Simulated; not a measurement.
# BaCeO3, PBE: a self-consistent calculation at fixed positions

Program: an electronic-structure code (development build), plane waves with its own PAW datasets. The cell is strained, with displaced atoms. It was generated, and needn't be a real material.

## Input

Lengths are in Å, energies in eV and positions fractional. Keys for the starting density, mixing and convergence are left out.

```yaml
crystal:
  lattice:
    - [4.347958, 0.030171, -0.017584]
    - [0.030171, 4.385423, 0.005202]
    - [-0.017584, 0.005202, 4.44904]
  atoms:
    - { symbol: Ba, position: [0.940512, 0.994366, 0.026759] }
    - { symbol: Ce, position: [0.467594, 0.536353, 0.515987] }
    - { symbol: O, position: [0.457088, 0.475958, 0.993934] }
    - { symbol: O, position: [0.005857, 0.470917, 0.482352] }
    - { symbol: O, position: [0.518718, 0.016258, 0.490064] }
kpoints:
  mp_grid: { grid: [4, 4, 4], shift: [0.0, 0.0, 0.0] }
magnetization:
  spin_polarized: false
scf:
  occupations: { method: fermi_dirac }
  lower_state_search: "off"
hamiltonian:
  pseudopotentials: { kind: paw }
  xc: pbe
basis:
  ecutwfc: 420
```

## Result

- Free energy: -14235.1862 eV per cell, -2847.0372 eV per atom (its zero depends on the PAW datasets)
- Energy extrapolated to zero smearing: -14235.1861 eV per cell
- Valence electrons: 40
- k-points at the start of the run: 36
- Spin: not polarised

Electrons near each atom are the smooth valence density's integral over a sphere (radii in Å: Ba 1.40, Ce 1.40, O 0.95). The spheres may overlap, only waves up to 11 Å⁻¹ are summed, and the values aren't ionic charges.

| Atom | Electrons |
|---|---|
| Ba 1 | 7.33 |
| Ce 2 | 9.84 |
| O 3 | 5.66 |
| O 4 | 5.70 |
| O 5 | 5.68 |

Long-wave Fourier components of the smooth valence density, as the integral over the cell of the density times exp(-iG·r), in electrons:

| h k l | d, Å | Re | Im |
|---|---|---|---|
| 0 0 1 | 4.449 | -7.09 | -0.97 |
| 0 1 0 | 4.385 | -6.75 | -0.49 |
| 1 0 0 | 4.348 | -7.06 | -0.40 |
| 0 1 1 | 3.127 | 3.51 | -1.45 |
| 1 0 -1 | 3.122 | 3.26 | 2.15 |
| 0 1 -1 | 3.119 | 3.84 | 0.68 |
| 1 1 0 | 3.109 | 3.30 | 3.58 |
| 1 0 1 | 3.097 | 3.95 | -0.79 |
| 1 -1 0 | 3.066 | 3.16 | 4.86 |
| 1 1 -1 | 2.553 | 10.3 | 1.59 |
| 1 1 1 | 2.544 | 10.5 | 3.17 |
| 1 -1 -1 | 2.533 | 11.0 | -1.85 |
| 1 -1 1 | 2.516 | 11.1 | -0.30 |
| 0 0 2 | 2.224 | 14.0 | 0.51 |

This state isn't known to be the ground state. Spin polarisation was switched off, and a magnetic state may lie much lower.
